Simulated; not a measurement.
# Ru2SmGeMo, PBE: a self-consistent calculation at fixed positions

Program: an electronic-structure code (development build), plane waves with its own PAW datasets. The cell is a crystal's, with a point defect. It was generated, and needn't be a real material.

## Input

Lengths are in Å, energies in eV and positions fractional. Keys for the starting density, mixing and convergence are left out.

```yaml
crystal:
  lattice:
    - [-0.017837, 4.273369, 0.001363]
    - [4.347037, -0.017837, 0.008744]
    - [2.154322, 2.126164, -4.979921]
  atoms:
    - { symbol: Ru, position: [0.719503, 0.250067, 0.501274] }
    - { symbol: Ru, position: [0.254713, 0.749551, 0.508421] }
    - { symbol: Sm, position: [0.030351, 0.01063, 0.985764] }
    - { symbol: Ge, position: [0.374187, 0.392124, 0.24] }
    - { symbol: Mo, position: [0.65078, 0.641217, 0.750706] }
kpoints:
  mp_grid: { grid: [5, 5, 4], shift: [0.0, 0.5, 0.5] }
magnetization:
  spin_polarized: false
scf:
  occupations: { method: fermi_dirac }
  lower_state_search: "off"
hamiltonian:
  pseudopotentials: { kind: paw }
  xc: pbe
basis:
  ecutwfc: 420
```

## Result

- Free energy: -29249.2983 eV per cell, -5849.8597 eV per atom (its zero depends on the PAW datasets)
- Energy extrapolated to zero smearing: -29248.8766 eV per cell
- Valence electrons: 76
- k-points at the start of the run: 50
- Spin: not polarised

Electrons near each atom are the smooth valence density's integral over a sphere (radii in Å: Ru 1.40, Sm 1.40, Ge 1.40, Mo 1.40). The spheres may overlap, only waves up to 11 Å⁻¹ are summed, and the values aren't ionic charges.

| Atom | Electrons |
|---|---|
| Ru 1 | 15.33 |
| Ru 2 | 15.37 |
| Sm 3 | 13.69 |
| Ge 4 | 13.42 |
| Mo 5 | 12.99 |

Long-wave Fourier components of the smooth valence density, as its integral over the cell times exp(-iG·r), in electrons:

| h k l | d, Å | Re | Im |
|---|---|---|---|
| 0 0 1 | 4.985 | -13.2 | 1.06 |
| 0 1 0 | 3.991 | -4.02 | -0.09 |
| 0 1 1 | 3.979 | -4.74 | 2.32 |
| 1 0 0 | 3.929 | -5.46 | -2.24 |
| 1 0 1 | 3.927 | -2.37 | 0.68 |
| 1 -1 0 | 3.060 | 6.80 | -2.03 |
| 1 1 1 | 3.035 | 6.50 | -4.96 |
| 0 1 -1 | 2.645 | 18.2 | -4.32 |
| 0 1 2 | 2.635 | 18.5 | 2.13 |
| 1 0 -1 | 2.624 | 19.9 | -4.76 |
| 1 0 2 | 2.623 | 14.1 | 1.61 |
| 1 -1 1 | 2.611 | 25.9 | -1.67 |
| 1 -1 -1 | 2.605 | 23.0 | 2.66 |
| 1 1 0 | 2.596 | 22.8 | 2.08 |

This state isn't known to be the ground state.
